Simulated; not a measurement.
# BF, revPBE0: a self-consistent calculation at fixed positions

Program: an electronic-structure code (development build), plane waves with its own PAW datasets. The system is an isolated atom, molecule or cluster in a periodic box.

## Input

Lengths are in Å, energies in eV and positions fractional. Keys for the starting density, mixing and convergence are left out.

```yaml
crystal:
  lattice:
    - [10.070389, 0.0, 0.0]
    - [0.0, 10.070389, 0.0]
    - [0.0, 0.0, 10.070389]
  atoms:
    - { symbol: B, position: [0.5, 0.5, 0.441721367], spin: 0.5 }
    - { symbol: F, position: [0.5, 0.5, 0.558278633], spin: 0.5 }
kpoints:
  mp_grid: { grid: [1, 1, 1], shift: [0, 0, 0] }
magnetization:
  spin_polarized: true
scf:
  occupations: { method: fermi_dirac }
hamiltonian:
  pseudopotentials: { kind: paw }
  xc: revpbe0
basis:
  ecutwfc: 420
total_charge: 1
```

## Result

- Free energy: -955.5367 eV per cell, -477.7684 eV per atom (its zero depends on the PAW datasets)
- Valence electrons: 9
- k-points at the start of the run: 1
- Spin: collinear
- Total spin moment of the cell: about 1.0 μB

Electrons near each atom are the smooth valence density's integral over a sphere (radii in Å: B 1.15, F 0.96). The spheres may overlap, only waves up to 11 Å⁻¹ are summed, and the values aren't ionic charges. The spin moments are the program's own, from other spheres that don't overlap.

| Atom | Electrons | Spin moment, μB |
|---|---|---|
| B 1 | 4.10 | 0.14 |
| F 2 | 6.88 | -0.01 |

Long-wave Fourier components of the smooth valence density, as its integral over the cell times exp(-iG·r), in electrons:

| h k l | d, Å | Re | Im |
|---|---|---|---|
| 0 0 1 | 10.070 | -8.12 | 1.74 |
| 0 1 0 | 10.070 | -8.72 | 0.00 |
| 1 0 0 | 10.070 | -8.72 | 0.00 |
| 0 1 1 | 7.121 | 7.87 | -1.72 |
| 0 1 -1 | 7.121 | 7.87 | 1.72 |
| 1 0 1 | 7.121 | 7.87 | -1.72 |
| 1 0 -1 | 7.121 | 7.87 | 1.72 |
| 1 1 0 | 7.121 | 8.45 | 0.00 |
| 1 -1 0 | 7.121 | 8.45 | 0.00 |
| 1 1 1 | 5.814 | -7.63 | 1.70 |
| 1 1 -1 | 5.814 | -7.63 | -1.70 |
| 1 -1 1 | 5.814 | -7.63 | 1.70 |
| 1 -1 -1 | 5.814 | -7.63 | -1.70 |
| 0 0 2 | 5.035 | 5.87 | -3.21 |

This state isn't known to be the ground state.
